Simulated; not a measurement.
# CdNi3NPd6V2, r2SCAN: a self-consistent calculation at fixed positions

Program: an electronic-structure code (development build), plane waves with its own PAW datasets. The cell is a stack of two films. It was generated, and needn't be a real material.

## Input

Lengths are in Å, energies in eV and positions fractional. Keys for the starting density, mixing and convergence are left out.

```yaml
crystal:
  lattice:
    - [3.849334, 0.009248, 0.005389]
    - [-0.009248, -3.827252, -0.012145]
    - [0.017602, 0.039667, 12.599931]
  atoms:
    - { symbol: Cd, position: [0.453887, 0.583109, 0.06464] }
    - { symbol: Ni, position: [0.974045, 0.043553, 0.06462] }
    - { symbol: Ni, position: [0.942852, 0.590356, 0.238801] }
    - { symbol: Ni, position: [0.475845, 0.047253, 0.231997] }
    - { symbol: "N", position: [0.96735, 0.070934, 0.227927] }
    - { symbol: Pd, position: [0.679203, 0.701239, 0.573456] }
    - { symbol: Pd, position: [0.211137, 0.161339, 0.883353] }
    - { symbol: Pd, position: [0.179529, 0.666385, 0.422283] }
    - { symbol: Pd, position: [0.660829, 0.178339, 0.7322] }
    - { symbol: Pd, position: [0.698038, 0.171094, 0.409363] }
    - { symbol: Pd, position: [0.183246, 0.703842, 0.723401] }
    - { symbol: V, position: [0.183906, 0.182913, 0.577112] }
    - { symbol: V, position: [0.654188, 0.676962, 0.89334] }
kpoints:
  mp_grid: { grid: [5, 5, 2], shift: [0.5, 0.0, 0.5] }
magnetization:
  spin_polarized: false
scf:
  occupations: { method: fermi_dirac, width: 0.0441 }
  lower_state_search: "off"
hamiltonian:
  pseudopotentials: { kind: paw }
  xc: r2scan
basis:
  ecutwfc: 500
```

## Result

- Free energy: -73935.6441 eV per cell, -5687.3572 eV per atom (its zero depends on the PAW datasets)
- Energy extrapolated to zero smearing: -73935.5999 eV per cell
- Valence electrons: 213
- k-points at the start of the run: 25
- Spin: not polarised

Electrons near each atom are the smooth valence density's integral over a sphere (radii in Å: Cd 1.40, Ni 1.38, N 1.02, Pd 1.40, V 1.40). The spheres may overlap, only waves up to 11 Å⁻¹ are summed, and the values aren't ionic charges.

| Atom | Electrons |
|---|---|
| Cd 1 | 19.01 |
| Ni 2 | 17.62 |
| Ni 3 | 18.00 |
| Ni 4 | 18.00 |
| N 5 | 4.93 |
| Pd 6 | 17.49 |
| Pd 7 | 17.48 |
| Pd 8 | 17.40 |
| Pd 9 | 17.53 |
| Pd 10 | 17.36 |
| Pd 11 | 17.51 |
| V 12 | 12.05 |
| V 13 | 12.10 |

Long-wave Fourier components of the smooth valence density, as its integral over the cell times exp(-iG·r), in electrons:

| h k l | d, Å | Re | Im |
|---|---|---|---|
| 0 0 1 | 12.600 | -1.01 | -4.46 |
| 0 0 2 | 6.300 | -7.94 | -8.45 |
| 0 0 3 | 4.200 | -3.54 | -5.91 |
| 1 0 0 | 3.849 | -1.42 | -0.27 |
| 0 1 0 | 3.827 | 10.8 | 7.58 |
| 1 0 1 | 3.684 | 5.80 | -14.5 |
| 1 0 -1 | 3.679 | -9.01 | -0.52 |
| 0 1 -1 | 3.668 | 2.51 | -2.03 |
| 0 1 1 | 3.655 | 7.54 | -5.19 |
| 1 0 2 | 3.289 | 2.06 | -2.90 |
| 1 0 -2 | 3.281 | -5.27 | -3.16 |
| 0 1 -2 | 3.280 | -17.1 | 4.89 |
| 0 1 2 | 3.262 | 3.41 | 4.34 |
| 0 0 4 | 3.150 | 9.67 | 3.92 |

This state isn't known to be the ground state.
